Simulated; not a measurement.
# Rh2Nb, a composed functional: a self-consistent calculation at fixed positions

Program: an electronic-structure code (development build), plane waves with its own PAW datasets. The cell is a known structure type with other elements put in, then strained and with its atoms displaced. It was generated, and needn't be a real material.

## Input

Lengths are in Å, energies in eV and positions fractional. Keys for the starting density, mixing and convergence are left out.

```yaml
crystal:
  lattice:
    - [0.002488, 3.774661, 0.003316]
    - [3.762843, 0.002488, -0.001947]
    - [1.884982, 1.88463, -4.470876]
  atoms:
    - { symbol: Rh, position: [0.752893, 0.253727, 0.499102] }
    - { symbol: Rh, position: [0.237478, 0.742262, 0.507059] }
    - { symbol: Nb, position: [0.015934, 0.01471, 0.02324] }
kpoints:
  mp_grid: { grid: [5, 5, 4], shift: [0.5, 0.0, 0.5] }
magnetization:
  spin_polarized: false
scf:
  occupations: { method: methfessel_paxton, width: 0.0193 }
  lower_state_search: "off"
hamiltonian:
  pseudopotentials: { kind: paw }
  xc: { exchange: r2scan, correlation: pbe }
basis:
  ecutwfc: 500
```

## Result

- Free energy: -17390.7660 eV per cell, -5796.9220 eV per atom (its zero depends on the PAW datasets)
- Energy extrapolated to zero smearing: -17390.7659 eV per cell
- Valence electrons: 47
- k-points at the start of the run: 50
- Spin: not polarised

Electrons near each atom are the smooth valence density's integral over a sphere (radii in Å: Rh 1.40, Nb 1.40). The spheres may overlap, only waves up to 11 Å⁻¹ are summed, and the values aren't ionic charges.

| Atom | Electrons |
|---|---|
| Rh 1 | 16.19 |
| Rh 2 | 16.19 |
| Nb 3 | 10.89 |

Long-wave Fourier components of the smooth valence density, as its integral over the cell times exp(-iG·r), in electrons:

| h k l | d, Å | Re | Im |
|---|---|---|---|
| 0 0 1 | 4.472 | -18.1 | -0.85 |
| 1 0 0 | 3.480 | 8.80 | -0.71 |
| 1 0 1 | 3.475 | 6.87 | -1.87 |
| 0 1 1 | 3.470 | 7.70 | -1.81 |
| 0 1 0 | 3.467 | 6.76 | -0.70 |
| 1 1 1 | 2.667 | -13.6 | -2.43 |
| 1 -1 0 | 2.663 | -13.3 | -0.39 |
| 1 0 -1 | 2.341 | 3.48 | 0.19 |
| 0 1 2 | 2.338 | 4.58 | -1.79 |
| 1 0 2 | 2.337 | 4.31 | -1.81 |
| 0 1 -1 | 2.335 | 5.70 | 0.30 |
| 1 1 0 | 2.291 | 20.6 | -0.24 |
| 1 -1 -1 | 2.290 | 20.7 | 1.22 |
| 1 1 2 | 2.290 | 20.2 | -2.11 |

This state isn't known to be the ground state.
